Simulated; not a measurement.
# Ga3Pt5, revPBE: a self-consistent calculation at fixed positions

Program: an electronic-structure code (development build), plane waves with its own PAW datasets. The cell matches entry 1523253 of the Crystallography Open Database, at 0.993 times its volume per atom.

## Input

Lengths are in Å, energies in eV and positions fractional. Keys for the starting density, mixing and convergence are left out.

```yaml
crystal:
  lattice:
    - [4.00639731, 3.71156717, 0.0]
    - [4.00639731, -3.71156717, 0.0]
    - [0.0, 0.0, -3.93905032]
  atoms:
    - { symbol: Ga, position: [0.25, 0.25, 0.5] }
    - { symbol: Ga, position: [0.75, 0.75, 0.5] }
    - { symbol: Pt, position: [0.5, 0.0, 0.0] }
    - { symbol: Pt, position: [0.0, 0.5, 0.0] }
    - { symbol: Pt, position: [0.5, 0.5, 0.0] }
    - { symbol: Ga, position: [0.0, 0.0, 0.0] }
    - { symbol: Pt, position: [0.225, 0.775, 0.5] }
    - { symbol: Pt, position: [0.775, 0.225, 0.5] }
kpoints:
  mp_grid: { grid: [4, 4, 5], shift: [0.0, 0.0, 0.0] }
magnetization:
  spin_polarized: false
scf:
  occupations: { method: fermi_dirac, width: 0.0358 }
  lower_state_search: "off"
hamiltonian:
  pseudopotentials: { kind: paw }
  xc: revpbe
basis:
  ecutwfc: 420
```

## Result

- Free energy: -74028.8227 eV per cell, -9253.6028 eV per atom (its zero depends on the PAW datasets)
- Energy extrapolated to zero smearing: -74028.8138 eV per cell
- Valence electrons: 129
- k-points at the start of the run: 21
- Spin: not polarised

Electrons near each atom are the smooth valence density's integral over a sphere (radii in Å: Ga 1.40, Pt 1.40). The spheres may overlap, only waves up to 11 Å⁻¹ are summed, and the values aren't ionic charges.

| Atom | Electrons |
|---|---|
| Ga 1 | 12.22 |
| Ga 2 | 12.22 |
| Pt 3 | 17.19 |
| Pt 4 | 17.19 |
| Pt 5 | 17.05 |
| Ga 6 | 12.34 |
| Pt 7 | 17.20 |
| Pt 8 | 17.20 |

Long-wave Fourier components of the smooth valence density, as its integral over the cell times exp(-iG·r), in electrons:

| h k l | d, Å | Re | Im |
|---|---|---|---|
| 0 1 0 | 5.446 | 0.86 | 0.00 |
| 1 0 0 | 5.446 | 0.86 | 0.00 |
| 1 1 0 | 4.006 | 3.12 | 0.00 |
| 0 0 1 | 3.939 | 3.03 | 0.00 |
| 1 -1 0 | 3.712 | -7.07 | 0.00 |
| 0 1 1 | 3.192 | -5.76 | 0.00 |
| 0 1 -1 | 3.192 | -5.76 | 0.00 |
| 1 0 1 | 3.192 | -5.76 | 0.00 |
| 1 0 -1 | 3.192 | -5.76 | 0.00 |
| 1 1 1 | 2.809 | -4.40 | 0.00 |
| 1 1 -1 | 2.809 | -4.40 | 0.00 |
| 0 2 0 | 2.723 | 2.31 | 0.00 |
| 2 0 0 | 2.723 | 2.31 | 0.00 |
| 1 -1 1 | 2.701 | 0.28 | 0.00 |

This state isn't known to be the ground state.
